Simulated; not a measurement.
# Pb2Tb7, r2SCAN: a self-consistent calculation at fixed positions

Program: an electronic-structure code (development build), plane waves with its own PAW datasets. The cell is a known structure type with other elements put in, at an estimated volume. It was generated, and needn't be a real material.

## Input

Lengths are in Å, energies in eV and positions fractional. Keys for the starting density, mixing and convergence are left out.

```yaml
crystal:
  lattice:
    - [5.76885445, 0.0, 0.0]
    - [-2.88442672, 4.99597817, 0.0]
    - [0.0, 0.0, 10.42910756]
  atoms:
    - { symbol: Pb, position: [0.3333, 0.6667, 0.25], spin: 0.0 }
    - { symbol: Pb, position: [0.6667, 0.3333, 0.75], spin: 0.0 }
    - { symbol: Tb, position: [0.3333, 0.6667, 0.917], spin: 6.0 }
    - { symbol: Tb, position: [0.6667, 0.3333, 0.083], spin: 6.0 }
    - { symbol: Tb, position: [0.3333, 0.6667, 0.583], spin: 6.0 }
    - { symbol: Tb, position: [0.6667, 0.3333, 0.417], spin: 6.0 }
    - { symbol: Tb, position: [0.0, 0.0, 0.333], spin: 6.0 }
    - { symbol: Tb, position: [0.0, 0.0, 0.667], spin: 6.0 }
    - { symbol: Tb, position: [0.0, 0.0, 0.0], spin: 6.0 }
kpoints:
  mp_grid: { grid: [4, 4, 2], shift: [0.0, 0.0, 0.5] }
magnetization:
  spin_polarized: true
scf:
  occupations: { method: methfessel_paxton, width: 0.0126 }
hamiltonian:
  pseudopotentials: { kind: paw }
  xc: r2scan
basis:
  ecutwfc: 500
```

## Result

- Free energy: -93541.0790 eV per cell, -10393.4532 eV per atom (its zero depends on the PAW datasets)
- Energy extrapolated to zero smearing: -93541.0789 eV per cell
- Valence electrons: 161
- k-points at the start of the run: 16 (the crystal's symmetry wasn't imposed)
- Spin: collinear
- Total spin moment of the cell: about 52.2 μB

Electrons near each atom are the smooth valence density's integral over a sphere (radii in Å: Pb 1.40, Tb 1.40). The spheres may overlap, only waves up to 11 Å⁻¹ are summed, and the values aren't ionic charges. The spin moments are the program's own, from other spheres that don't overlap.

| Atom | Electrons | Spin moment, μB |
|---|---|---|
| Pb 1 | 12.03 | -0.15 |
| Pb 2 | 12.03 | -0.15 |
| Tb 3 | 16.66 | 6.82 |
| Tb 4 | 16.66 | 6.82 |
| Tb 5 | 16.69 | 6.78 |
| Tb 6 | 16.69 | 6.78 |
| Tb 7 | 16.68 | 6.63 |
| Tb 8 | 16.68 | 6.63 |
| Tb 9 | 16.80 | 7.20 |

Long-wave Fourier components of the smooth valence density, as its integral over the cell times exp(-iG·r), in electrons:

| h k l | d, Å | Re | Im |
|---|---|---|---|
| 0 0 1 | 10.429 | 0.06 | 0.00 |
| 0 0 2 | 5.215 | 8.96 | 0.00 |
| 0 1 0 | 4.996 | 4.38 | 0.00 |
| 1 0 0 | 4.996 | 4.36 | 0.06 |
| 1 -1 0 | 4.996 | 4.31 | 0.06 |
| 0 1 1 | 4.506 | -7.24 | 0.00 |
| 0 1 -1 | 4.506 | 7.29 | 0.00 |
| 1 0 1 | 4.506 | 7.33 | -0.08 |
| 1 0 -1 | 4.506 | -7.19 | -0.08 |
| 1 -1 1 | 4.506 | -7.20 | -0.08 |
| 1 -1 -1 | 4.506 | 7.33 | -0.08 |
| 0 1 2 | 3.607 | -4.16 | 0.00 |
| 0 1 -2 | 3.607 | -4.21 | 0.00 |
| 1 0 2 | 3.607 | -4.25 | 0.07 |

This state isn't known to be the ground state. An open f shell has many self-consistent states, and a run often ends in a higher one.
